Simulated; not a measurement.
# Cs4O8Li2Mo2, a composed functional: a self-consistent calculation at fixed positions

Program: an electronic-structure code (development build), plane waves with its own PAW datasets. The cell is a known structure type with other elements put in, then strained and with its atoms displaced. It was generated, and needn't be a real material.

## Input

Lengths are in Å, energies in eV and positions fractional. Keys for the starting density, mixing and convergence are left out.

```yaml
crystal:
  lattice:
    - [6.12878, -0.00947, -0.109171]
    - [3.073872, -6.205808, -0.126687]
    - [0.145829, -0.096186, -8.442622]
  atoms:
    - { symbol: Cs, position: [0.397813, 0.212953, 0.059281] }
    - { symbol: Cs, position: [0.613086, 0.784206, 0.54339] }
    - { symbol: O, position: [0.349077, 0.283716, 0.423466] }
    - { symbol: O, position: [0.60854, 0.73926, 0.921208] }
    - { symbol: O, position: [0.101695, 0.323111, 0.724328] }
    - { symbol: O, position: [0.885, 0.662232, 0.206878] }
    - { symbol: O, position: [0.579007, 0.335708, 0.713179] }
    - { symbol: O, position: [0.422224, 0.6824, 0.231143] }
    - { symbol: Li, position: [0.785345, 0.395118, 0.815963] }
    - { symbol: Li, position: [0.185499, 0.623517, 0.32333] }
    - { symbol: Cs, position: [0.920118, 0.142929, 0.411889] }
    - { symbol: Cs, position: [0.084919, 0.843283, 0.91523] }
    - { symbol: O, position: [0.164365, 0.689564, 0.564313] }
    - { symbol: O, position: [0.84393, 0.310118, 0.061402] }
    - { symbol: Mo, position: [0.280428, 0.396391, 0.611973] }
    - { symbol: Mo, position: [0.69008, 0.586249, 0.116834] }
kpoints:
  mp_grid: { grid: [4, 3, 2], shift: [0.0, 0.0, 0.0] }
magnetization:
  spin_polarized: false
scf:
  occupations: { method: fermi_dirac }
  lower_state_search: "off"
hamiltonian:
  pseudopotentials: { kind: paw }
  xc: { exchange: { pbe: 0.13, rpbe: 0.87 }, correlation: lda }
basis:
  ecutwfc: 420
```

## Result

- Free energy: -38028.5083 eV per cell, -2376.7818 eV per atom (its zero depends on the PAW datasets)
- Energy extrapolated to zero smearing: -38028.3168 eV per cell
- Valence electrons: 118
- k-points at the start of the run: 14
- Spin: not polarised

Electrons near each atom are the smooth valence density's integral over a sphere (radii in Å: Cs 1.40, O 0.95, Li 1.40, Mo 1.40). The spheres may overlap, only waves up to 11 Å⁻¹ are summed, and the values aren't ionic charges.

| Atom | Electrons |
|---|---|
| Cs 1 | 6.73 |
| Cs 2 | 6.74 |
| O 3 | 5.80 |
| O 4 | 5.68 |
| O 5 | 5.93 |
| O 6 | 5.85 |
| O 7 | 5.72 |
| O 8 | 5.84 |
| Li 9 | 3.72 |
| Li 10 | 3.46 |
| Cs 11 | 6.74 |
| Cs 12 | 6.73 |
| O 13 | 5.73 |
| O 14 | 5.79 |
| Mo 15 | 14.51 |
| Mo 16 | 14.56 |

Long-wave Fourier components of the smooth valence density, as its integral over the cell times exp(-iG·r), in electrons:

| h k l | d, Å | Re | Im |
|---|---|---|---|
| 0 0 1 | 8.437 | -0.55 | -0.81 |
| 0 1 0 | 6.200 | -29.1 | -0.25 |
| 1 1 0 | 5.498 | -4.75 | -2.46 |
| 1 0 0 | 5.487 | -6.60 | -1.01 |
| 0 1 1 | 5.052 | 12.5 | 9.23 |
| 0 1 -1 | 4.942 | -12.1 | 8.77 |
| 1 1 1 | 4.696 | -9.21 | -22.9 |
| 1 0 1 | 4.645 | 9.82 | 23.1 |
| 1 0 -1 | 4.556 | -12.4 | 20.8 |
| 1 1 -1 | 4.521 | 12.1 | -21.7 |
| 0 0 2 | 4.218 | 6.27 | -20.2 |
| 0 1 2 | 3.526 | 7.17 | 20.5 |
| 0 1 -2 | 3.451 | 10.6 | -19.8 |
| 1 2 0 | 3.430 | 15.7 | 2.96 |

This state isn't known to be the ground state.
